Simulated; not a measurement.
# Mn4SmLi, r2SCAN: a self-consistent calculation at fixed positions

Program: an electronic-structure code (development build), plane waves with its own PAW datasets. The cell is a known structure type with other elements put in, then strained and with its atoms displaced. It was generated, and needn't be a real material.

## Input

Lengths are in Å, energies in eV and positions fractional. Keys for the starting density, mixing and convergence are left out.

```yaml
crystal:
  lattice:
    - [4.189488, 0.123985, -0.002372]
    - [-1.98737, 3.434822, -0.088904]
    - [-0.003776, -0.165593, 6.615296]
  atoms:
    - { symbol: Mn, position: [0.64994, 0.299263, 0.198078] }
    - { symbol: Mn, position: [0.650313, 0.271159, 0.814556] }
    - { symbol: Mn, position: [0.259812, 0.630197, 0.289477] }
    - { symbol: Mn, position: [0.307488, 0.630339, 0.649507] }
    - { symbol: Sm, position: [0.034996, 0.00476, 0.989837] }
    - { symbol: Li, position: [0.013689, 0.024987, 0.496319] }
kpoints:
  mp_grid: { grid: [5, 5, 3], shift: [0.5, 0.0, 0.0] }
magnetization:
  spin_polarized: false
scf:
  occupations: { method: fermi_dirac, width: 0.0272 }
  lower_state_search: standard
hamiltonian:
  pseudopotentials: { kind: paw }
  xc: r2scan
basis:
  ecutwfc: 500
```

## Result

- Free energy: -24066.8812 eV per cell, -4011.1469 eV per atom (its zero depends on the PAW datasets)
- Energy extrapolated to zero smearing: -24066.8658 eV per cell
- Valence electrons: 79
- k-points at the start of the run: 38
- Spin: not polarised

Electrons near each atom are the smooth valence density's integral over a sphere (radii in Å: Mn 1.40, Sm 1.40, Li 1.40). The spheres may overlap, only waves up to 11 Å⁻¹ are summed, and the values aren't ionic charges.

| Atom | Electrons |
|---|---|
| Mn 1 | 14.72 |
| Mn 2 | 14.65 |
| Mn 3 | 14.66 |
| Mn 4 | 14.41 |
| Sm 5 | 14.05 |
| Li 6 | 3.00 |

Long-wave Fourier components of the smooth valence density, as its integral over the cell times exp(-iG·r), in electrons:

| h k l | d, Å | Re | Im |
|---|---|---|---|
| 0 0 1 | 6.609 | 9.45 | -1.83 |
| 1 0 0 | 3.687 | -6.26 | -6.09 |
| 1 -1 0 | 3.497 | -16.0 | -0.29 |
| 0 1 0 | 3.489 | -8.47 | -6.16 |
| 0 0 2 | 3.304 | -17.9 | -2.64 |
| 1 0 -1 | 3.256 | 6.92 | 15.0 |
| 1 0 1 | 3.185 | 2.87 | 11.3 |
| 0 1 -1 | 3.152 | 10.3 | -17.6 |
| 1 -1 1 | 3.125 | 4.90 | -12.4 |
| 1 -1 -1 | 3.057 | 7.67 | -17.4 |
| 0 1 1 | 3.023 | 12.5 | -10.2 |
| 1 0 -2 | 2.493 | 22.2 | -5.08 |
| 0 1 -2 | 2.462 | 14.3 | -0.03 |
| 1 -1 2 | 2.434 | 28.2 | 0.91 |

This state isn't known to be the ground state.
